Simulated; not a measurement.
# O7K, PBE: a self-consistent calculation at fixed positions

Program: an electronic-structure code (development build), plane waves with its own PAW datasets. The system is an isolated atom, molecule or cluster in a periodic box.

## Input

Lengths are in Å, energies in eV and positions fractional. Keys for the starting density, mixing and convergence are left out.

```yaml
crystal:
  lattice:
    - [13.917804, 0.0, 0.0]
    - [0.0, 14.105056, 0.0]
    - [0.0, 0.0, 12.887102]
  atoms:
    - { symbol: O, position: [0.320694402, 0.549350139, 0.370503439], spin: 0.125 }
    - { symbol: O, position: [0.406199395, 0.686907963, 0.494190468], spin: 0.125 }
    - { symbol: O, position: [0.39694597, 0.440308919, 0.649176703], spin: 0.125 }
    - { symbol: K, position: [0.488205265, 0.498676187, 0.492407427], spin: 0.125 }
    - { symbol: O, position: [0.419873136, 0.355769534, 0.350823297], spin: 0.125 }
    - { symbol: O, position: [0.582614905, 0.313092037, 0.45198946], spin: 0.125 }
    - { symbol: O, position: [0.584776383, 0.647527693, 0.606802943], spin: 0.125 }
    - { symbol: O, position: [0.679305598, 0.474963283, 0.589569158], spin: 0.125 }
kpoints:
  mp_grid: { grid: [1, 1, 1], shift: [0.0, 0.0, 0.0] }
magnetization:
  spin_polarized: true
scf:
  occupations: { method: fermi_dirac }
hamiltonian:
  pseudopotentials: { kind: paw }
  xc: pbe
basis:
  ecutwfc: 420
```

## Result

- Free energy: -5476.4148 eV per cell, -684.5519 eV per atom (its zero depends on the PAW datasets)
- Energy extrapolated to zero smearing: -5476.2853 eV per cell
- Valence electrons: 51
- k-points at the start of the run: 1
- Spin: collinear
- Total spin moment of the cell: about 13.0 μB

Electrons near each atom are the smooth valence density's integral over a sphere (radii in Å: O 0.95, K 1.40). The spheres may overlap, only waves up to 11 Å⁻¹ are summed, and the values aren't ionic charges. The spin moments are the program's own, from other spheres that don't overlap.

| Atom | Electrons | Spin moment, μB |
|---|---|---|
| O 1 | 5.06 | 1.79 |
| O 2 | 5.06 | 1.79 |
| O 3 | 5.10 | 1.66 |
| K 4 | 7.85 | -0.01 |
| O 5 | 5.06 | 1.77 |
| O 6 | 5.05 | 1.78 |
| O 7 | 5.06 | 1.79 |
| O 8 | 5.06 | 1.79 |

Long-wave Fourier components of the smooth valence density, as its integral over the cell times exp(-iG·r), in electrons:

| h k l | d, Å | Re | Im |
|---|---|---|---|
| 0 1 0 | 14.105 | -37.2 | -1.30 |
| 1 0 0 | 13.918 | -38.6 | -4.44 |
| 0 0 1 | 12.887 | -40.6 | 0.19 |
| 1 1 0 | 9.907 | 29.5 | 5.43 |
| 1 -1 0 | 9.907 | 25.0 | 2.19 |
| 0 1 1 | 9.514 | 24.7 | -1.89 |
| 0 1 -1 | 9.514 | 33.7 | 1.28 |
| 1 0 1 | 9.456 | 24.0 | 1.43 |
| 1 0 -1 | 9.456 | 38.5 | 1.87 |
| 1 1 1 | 7.854 | -14.4 | -2.43 |
| 1 1 -1 | 7.854 | -35.9 | -0.48 |
| 1 -1 1 | 7.854 | -17.3 | 2.46 |
| 1 -1 -1 | 7.854 | -19.6 | -4.98 |
| 0 2 0 | 7.053 | 10.9 | 2.54 |

This state isn't known to be the ground state.
